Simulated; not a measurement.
# CuCd2P2O8, LDA: a self-consistent calculation at fixed positions

Program: an electronic-structure code (development build), plane waves with its own PAW datasets. The cell is strained, with displaced atoms. It was generated, and needn't be a real material.

## Input

Lengths are in Å, energies in eV and positions fractional. Keys for the starting density, mixing and convergence are left out.

```yaml
crystal:
  lattice:
    - [4.872813, -0.000105, -0.000187]
    - [1.945131, 5.323278, 0.000108]
    - [0.43665, 1.811624, 6.567156]
  atoms:
    - { symbol: Cu, position: [0.010642, 0.979619, 0.998641] }
    - { symbol: Cd, position: [0.306165, 0.289828, 0.314701] }
    - { symbol: Cd, position: [0.701564, 0.731129, 0.681561] }
    - { symbol: P, position: [0.3765, 0.322229, 0.791086] }
    - { symbol: P, position: [0.615917, 0.676551, 0.200156] }
    - { symbol: O, position: [0.80091, 0.383859, 0.331188] }
    - { symbol: O, position: [0.194651, 0.611201, 0.668557] }
    - { symbol: O, position: [0.307508, 0.676532, 0.167202] }
    - { symbol: O, position: [0.721769, 0.30471, 0.846796] }
    - { symbol: O, position: [0.240138, 0.228296, 0.98829] }
    - { symbol: O, position: [0.7638, 0.810631, 0.000726] }
    - { symbol: O, position: [0.353153, 0.138891, 0.659267] }
    - { symbol: O, position: [0.607566, 0.895624, 0.344013] }
kpoints:
  mp_grid: { grid: [4, 4, 3], shift: [0.0, 0.0, 0.0] }
magnetization:
  spin_polarized: false
scf:
  occupations: { method: tetrahedron }
  lower_state_search: "off"
hamiltonian:
  pseudopotentials: { kind: paw }
  xc: lda
basis:
  ecutwfc: 420
```

## Result

- Free energy: -28685.5100 eV per cell, -2206.5777 eV per atom (its zero depends on the PAW datasets)
- Valence electrons: 117
- k-points at the start of the run: 26
- Spin: not polarised

Electrons near each atom are the smooth valence density's integral over a sphere (radii in Å: Cu 1.40, Cd 1.40, P 1.39, O 0.95). The spheres may overlap, only waves up to 11 Å⁻¹ are summed, and the values aren't ionic charges.

| Atom | Electrons |
|---|---|
| Cu 1 | 19.16 |
| Cd 2 | 18.71 |
| Cd 3 | 18.60 |
| P 4 | 8.74 |
| P 5 | 8.05 |
| O 6 | 5.70 |
| O 7 | 5.75 |
| O 8 | 5.88 |
| O 9 | 5.68 |
| O 10 | 5.88 |
| O 11 | 5.82 |
| O 12 | 5.79 |
| O 13 | 5.65 |

Long-wave Fourier components of the smooth valence density, as the integral over the cell of the density times exp(-iG·r), in electrons:

| h k l | d, Å | Re | Im |
|---|---|---|---|
| 0 0 1 | 6.567 | 10.7 | 0.25 |
| 0 1 0 | 5.132 | 5.87 | 0.90 |
| 0 1 1 | 4.694 | 2.56 | 3.31 |
| 1 0 0 | 4.574 | -4.15 | -1.59 |
| 1 1 0 | 4.194 | -19.0 | 4.39 |
| 1 1 1 | 3.880 | 28.6 | -0.91 |
| 1 0 -1 | 3.812 | 37.1 | -3.05 |
| 1 0 1 | 3.698 | 3.61 | 2.00 |
| 0 1 -1 | 3.605 | 32.3 | -0.60 |
| 0 0 2 | 3.284 | -10.4 | 0.70 |
| 1 1 -1 | 3.267 | 20.9 | 2.98 |
| 0 1 2 | 3.176 | 53.6 | 2.11 |
| 1 -1 0 | 2.953 | 37.0 | 0.34 |
| 1 -1 -1 | 2.888 | 7.35 | -3.32 |

This state isn't known to be the ground state.
